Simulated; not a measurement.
# O10Sr2CsTa3, a composed functional: a self-consistent calculation at fixed positions

Program: an electronic-structure code (development build), plane waves with its own PAW datasets. The cell is strained, with displaced atoms. It was generated, and needn't be a real material.

## Input

Lengths are in Å, energies in eV and positions fractional. Keys for the starting density, mixing and convergence are left out.

```yaml
crystal:
  lattice:
    - [4.01196004, -0.00021687, -0.00152815]
    - [-0.00021687, 4.01490949, 0.00018661]
    - [-0.00608903, 0.00074358, 15.98543822]
  atoms:
    - { symbol: O, position: [0.99833884, 0.50230122, 0.25653278] }
    - { symbol: O, position: [0.50067959, 0.99509566, 0.25885226] }
    - { symbol: O, position: [0.00186576, 0.50753763, 0.74221223] }
    - { symbol: O, position: [0.50416598, 0.00284211, 0.74461061] }
    - { symbol: Sr, position: [0.51068136, 0.50773489, 0.14469771] }
    - { symbol: Sr, position: [0.50609616, 0.50589218, 0.85624019] }
    - { symbol: O, position: [0.00578151, 0.00947575, 0.39695853] }
    - { symbol: O, position: [0.99831324, 0.99930818, 0.60401598] }
    - { symbol: Cs, position: [0.50350131, 0.48318579, 0.49940391] }
    - { symbol: Ta, position: [0.00148807, 0.99317311, 0.28392867] }
    - { symbol: Ta, position: [0.99298193, 0.00447504, 0.71629437] }
    - { symbol: O, position: [0.99599246, 0.00515322, 0.12806638] }
    - { symbol: O, position: [0.0003593, 0.00464442, 0.86984376] }
    - { symbol: O, position: [0.00380917, 0.49152435, 0.99753788] }
    - { symbol: O, position: [0.48791345, 0.00429117, 0.9966921] }
    - { symbol: Ta, position: [0.99541924, 0.99841126, 0.99910028] }
kpoints:
  mp_grid: { grid: [5, 5, 2], shift: [0.0, 0.5, 0.0] }
magnetization:
  spin_polarized: false
scf:
  occupations: { method: fermi_dirac }
  lower_state_search: "off"
hamiltonian:
  pseudopotentials: { kind: paw }
  xc: { exchange: r2scan, correlation: pbe }
basis:
  ecutwfc: 500
```

## Result

- Free energy: -48332.0960 eV per cell, -3020.7560 eV per atom (its zero depends on the PAW datasets)
- Energy extrapolated to zero smearing: -48332.0960 eV per cell
- Valence electrons: 128
- k-points at the start of the run: 26
- Spin: not polarised

Electrons near each atom are the smooth valence density's integral over a sphere (radii in Å: O 0.95, Sr 1.40, Cs 1.40, Ta 1.40). The spheres may overlap, only waves up to 11 Å⁻¹ are summed, and the values aren't ionic charges.

| Atom | Electrons |
|---|---|
| O 1 | 5.79 |
| O 2 | 5.79 |
| O 3 | 5.79 |
| O 4 | 5.79 |
| Sr 5 | 7.98 |
| Sr 6 | 7.98 |
| O 7 | 5.74 |
| O 8 | 5.75 |
| Cs 9 | 6.69 |
| Ta 10 | 11.65 |
| Ta 11 | 11.68 |
| O 12 | 5.70 |
| O 13 | 5.71 |
| O 14 | 5.82 |
| O 15 | 5.82 |
| Ta 16 | 11.57 |

Long-wave Fourier components of the smooth valence density, as the integral over the cell of the density times exp(-iG·r), in electrons:

| h k l | d, Å | Re | Im |
|---|---|---|---|
| 0 0 1 | 15.985 | 20.1 | 0.33 |
| 0 0 2 | 7.993 | -15.2 | 0.81 |
| 0 0 3 | 5.329 | 11.8 | 0.56 |
| 0 1 0 | 4.015 | 29.0 | -0.40 |
| 1 0 0 | 4.012 | 29.0 | 0.90 |
| 0 0 4 | 3.996 | 24.5 | 0.67 |
| 0 1 1 | 3.894 | 1.22 | 0.62 |
| 0 1 -1 | 3.894 | 0.23 | 0.20 |
| 1 0 -1 | 3.892 | 1.08 | 0.02 |
| 1 0 1 | 3.891 | 0.42 | 0.24 |
| 0 1 2 | 3.588 | -5.21 | -1.05 |
| 0 1 -2 | 3.588 | -5.51 | -1.79 |
| 1 0 -2 | 3.587 | -6.08 | -0.44 |
| 1 0 2 | 3.584 | -4.67 | -1.12 |

This state isn't known to be the ground state.
